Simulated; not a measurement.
# Li2Ta2O6, BLYP: a self-consistent calculation at fixed positions

Program: an electronic-structure code (development build), plane waves with its own PAW datasets. The cell is strained, with displaced atoms. It was generated, and needn't be a real material.

## Input

Lengths are in Å, energies in eV and positions fractional. Keys for the starting density, mixing and convergence are left out.

```yaml
crystal:
  lattice:
    - [5.223225, 0.025615, -0.023394]
    - [-2.589429, 4.528013, 0.029657]
    - [-0.035641, -3.008724, 4.72099]
  atoms:
    - { symbol: Li, position: [0.261529, 0.555116, 0.870143] }
    - { symbol: Li, position: [0.803463, 0.612091, 0.371256] }
    - { symbol: Ta, position: [0.993782, 0.984194, 0.02132] }
    - { symbol: Ta, position: [0.476776, 0.026122, 0.525663] }
    - { symbol: O, position: [0.153642, 0.517193, 0.216419] }
    - { symbol: O, position: [0.727638, 0.857485, 0.243985] }
    - { symbol: O, position: [0.37311, 0.105017, 0.193065] }
    - { symbol: O, position: [0.190649, 0.065216, 0.727748] }
    - { symbol: O, position: [0.830697, 0.449516, 0.709341] }
    - { symbol: O, position: [0.662658, 0.873813, 0.728967] }
kpoints:
  mp_grid: { grid: [4, 5, 4], shift: [0.5, 0.0, 0.0] }
magnetization:
  spin_polarized: false
scf:
  occupations: { method: gaussian, width: 0.0148 }
  lower_state_search: "off"
hamiltonian:
  pseudopotentials: { kind: paw }
  xc: blyp
basis:
  ecutwfc: 420
```

## Result

- Free energy: -23750.5069 eV per cell, -2375.0507 eV per atom (its zero depends on the PAW datasets)
- Energy extrapolated to zero smearing: -23750.5069 eV per cell
- Valence electrons: 68
- k-points at the start of the run: 40
- Spin: not polarised

Electrons near each atom are the smooth valence density's integral over a sphere (radii in Å: Li 1.40, Ta 1.40, O 0.95). The spheres may overlap, only waves up to 11 Å⁻¹ are summed, and the values aren't ionic charges.

| Atom | Electrons |
|---|---|
| Li 1 | 2.98 |
| Li 2 | 3.29 |
| Ta 3 | 11.74 |
| Ta 4 | 11.81 |
| O 5 | 5.73 |
| O 6 | 5.75 |
| O 7 | 5.80 |
| O 8 | 5.82 |
| O 9 | 5.86 |
| O 10 | 5.73 |

Long-wave Fourier components of the smooth valence density, as its integral over the cell times exp(-iG·r), in electrons:

| h k l | d, Å | Re | Im |
|---|---|---|---|
| 0 0 1 | 4.733 | 0.44 | 0.39 |
| 1 0 0 | 4.325 | 0.96 | 0.33 |
| 0 1 -1 | 4.315 | -2.02 | -0.47 |
| 1 -1 0 | 4.311 | 1.30 | -2.63 |
| 0 1 0 | 3.839 | 17.9 | 3.01 |
| 1 0 -1 | 3.836 | 17.2 | -4.17 |
| 1 -1 1 | 3.786 | 16.1 | 2.78 |
| 1 -1 -1 | 2.805 | 8.38 | 5.03 |
| 1 0 1 | 2.793 | 7.24 | -3.80 |
| 0 1 -2 | 2.786 | 10.3 | 4.68 |
| 1 1 -1 | 2.630 | 0.47 | 0.06 |
| 2 -1 0 | 2.611 | 4.13 | 3.25 |
| 1 -2 1 | 2.608 | 4.77 | -0.04 |
| 0 1 1 | 2.416 | 2.12 | 1.46 |

This state isn't known to be the ground state.
